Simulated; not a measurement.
# S2CoSc, PBE with spin-orbit coupling: a self-consistent calculation at fixed positions

Program: an electronic-structure code (development build), plane waves with its own PAW datasets. The cell is a known structure type with other elements put in, at an estimated volume. It was generated, and needn't be a real material.

## Input

Lengths are in Å, energies in eV and positions fractional. Keys for the starting density, mixing and convergence are left out.

```yaml
crystal:
  lattice:
    - [1.84140465, 3.18940414, 0.0]
    - [-1.84140465, 3.18940414, 0.0]
    - [0.0, 0.0, 6.01552792]
  atoms:
    - { symbol: S, position: [0.3333, 0.3334, 0.776] }
    - { symbol: S, position: [0.6667, 0.6666, 0.2542] }
    - { symbol: Co, position: [0.3333, 0.3334, 0.4126], spin: 3, spin_axis: [0.5, 0.86603, 0.0] }
    - { symbol: Sc, position: [0.0, 0.0, 0.0] }
kpoints:
  mp_grid: { grid: [6, 6, 3], shift: [0.0, 0.0, 0.5] }
magnetization:
  noncollinear: true
  spin_orbit: true
scf:
  occupations: { method: methfessel_paxton, width: 0.0913 }
hamiltonian:
  pseudopotentials: { kind: paw_fr }
  xc: pbe
basis:
  ecutwfc: 420
```

## Result

- Free energy: -9071.0155 eV per cell, -2267.7539 eV per atom (its zero depends on the PAW datasets)
- Energy extrapolated to zero smearing: -9071.0152 eV per cell
- Valence electrons: 40
- k-points at the start of the run: 108
- Spin: spinor wavefunctions
- Total spin moment of the cell: about (1.0, 1.7, 0.0) μB

Electrons near each atom are the smooth valence density's integral over a sphere (radii in Å: S 1.32, Co 1.39, Sc 1.40). The spheres may overlap, only waves up to 11 Å⁻¹ are summed, and the values aren't ionic charges. The spin moments are the program's own, under a smooth weight round each atom that overlaps its neighbours', so an atom can show some of a neighbour's spin and they needn't add up to the total.

| Atom | Electrons | Spin moment (x, y, z), μB |
|---|---|---|
| S 1 | 5.58 | 0.04, 0.07, 0.00 |
| S 2 | 5.59 | 0.07, 0.12, 0.00 |
| Co 3 | 16.71 | 0.86, 1.49, 0.00 |
| Sc 4 | 9.68 | 0.00, -0.01, 0.00 |

Long-wave Fourier components of the smooth valence density, as its integral over the cell times exp(-iG·r), in electrons:

| h k l | d, Å | Re | Im |
|---|---|---|---|
| 0 0 1 | 6.016 | -3.36 | -8.12 |
| 0 1 0 | 3.189 | -2.80 | -11.2 |
| 1 0 0 | 3.189 | -2.79 | -11.2 |
| 1 1 0 | 3.189 | -2.79 | 11.2 |
| 0 0 2 | 3.008 | 6.86 | 12.2 |
| 0 1 1 | 2.818 | 9.50 | 11.7 |
| 0 1 -1 | 2.818 | 12.4 | 5.38 |
| 1 0 1 | 2.818 | 9.49 | 11.7 |
| 1 0 -1 | 2.818 | 12.4 | 5.39 |
| 1 1 1 | 2.818 | 12.4 | -5.39 |
| 1 1 -1 | 2.818 | 9.49 | -11.7 |
| 0 1 2 | 2.188 | 11.7 | -8.90 |
| 0 1 -2 | 2.188 | -4.91 | 0.72 |
| 1 0 2 | 2.188 | 11.7 | -8.90 |

This state isn't known to be the ground state.
